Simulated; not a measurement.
# In2S6B2, PBE: a self-consistent calculation at fixed positions

Program: an electronic-structure code (development build), plane waves with its own PAW datasets. The cell is a known structure type with other elements put in, then strained and with its atoms displaced. It was generated, and needn't be a real material.

## Input

Lengths are in Å, energies in eV and positions fractional. Keys for the starting density, mixing and convergence are left out.

```yaml
crystal:
  lattice:
    - [2.833421, 4.96922, 0.023278]
    - [-2.896174, 5.00545, -0.01083]
    - [-2.838854, 1.688227, 6.192093]
  atoms:
    - { symbol: In, position: [0.026999, 0.966981, 0.995301] }
    - { symbol: In, position: [0.541826, 0.019389, 0.509761] }
    - { symbol: S, position: [0.914826, 0.815255, 0.723151] }
    - { symbol: S, position: [0.198815, 0.255523, 0.721451] }
    - { symbol: S, position: [0.522983, 0.453997, 0.778499] }
    - { symbol: S, position: [0.015136, 0.23374, 0.223106] }
    - { symbol: S, position: [0.718633, 0.821955, 0.260041] }
    - { symbol: S, position: [0.476846, 0.474914, 0.282878] }
    - { symbol: B, position: [0.247778, 0.512289, 0.754588] }
    - { symbol: B, position: [0.755347, 0.486398, 0.238798] }
kpoints:
  mp_grid: { grid: [4, 4, 3], shift: [0.5, 0.5, 0.0] }
magnetization:
  spin_polarized: false
scf:
  occupations: { method: fermi_dirac }
  lower_state_search: "off"
hamiltonian:
  pseudopotentials: { kind: paw }
  xc: pbe
basis:
  ecutwfc: 420
```

## Result

- Free energy: -16916.3811 eV per cell, -1691.6381 eV per atom (its zero depends on the PAW datasets)
- Energy extrapolated to zero smearing: -16916.3803 eV per cell
- Valence electrons: 68
- k-points at the start of the run: 24
- Spin: not polarised

Electrons near each atom are the smooth valence density's integral over a sphere (radii in Å: In 1.40, S 1.32, B 1.15). The spheres may overlap, only waves up to 11 Å⁻¹ are summed, and the values aren't ionic charges.

| Atom | Electrons |
|---|---|
| In 1 | 11.40 |
| In 2 | 11.95 |
| S 3 | 5.93 |
| S 4 | 5.64 |
| S 5 | 5.99 |
| S 6 | 5.86 |
| S 7 | 5.50 |
| S 8 | 5.86 |
| B 9 | 4.33 |
| B 10 | 4.07 |

Long-wave Fourier components of the smooth valence density, as its integral over the cell times exp(-iG·r), in electrons:

| h k l | d, Å | Re | Im |
|---|---|---|---|
| 0 0 1 | 6.207 | -1.07 | 0.94 |
| 1 1 0 | 4.814 | 0.50 | 5.95 |
| 0 1 1 | 4.814 | -0.30 | 2.49 |
| 1 0 0 | 4.789 | 0.26 | 2.89 |
| 0 1 0 | 4.418 | 10.7 | -1.79 |
| 1 1 1 | 4.401 | 9.95 | -5.19 |
| 1 0 -1 | 4.344 | 10.5 | -4.88 |
| 1 0 1 | 3.408 | 22.5 | -2.50 |
| 1 1 -1 | 3.398 | 24.0 | -3.49 |
| 0 1 2 | 3.390 | 21.0 | -0.65 |
| 0 0 2 | 3.103 | -3.49 | -0.98 |
| 0 1 -1 | 2.999 | -0.31 | 1.55 |
| 1 1 2 | 2.988 | 0.05 | 5.89 |
| 1 0 -2 | 2.958 | 0.33 | 2.09 |

This state isn't known to be the ground state.
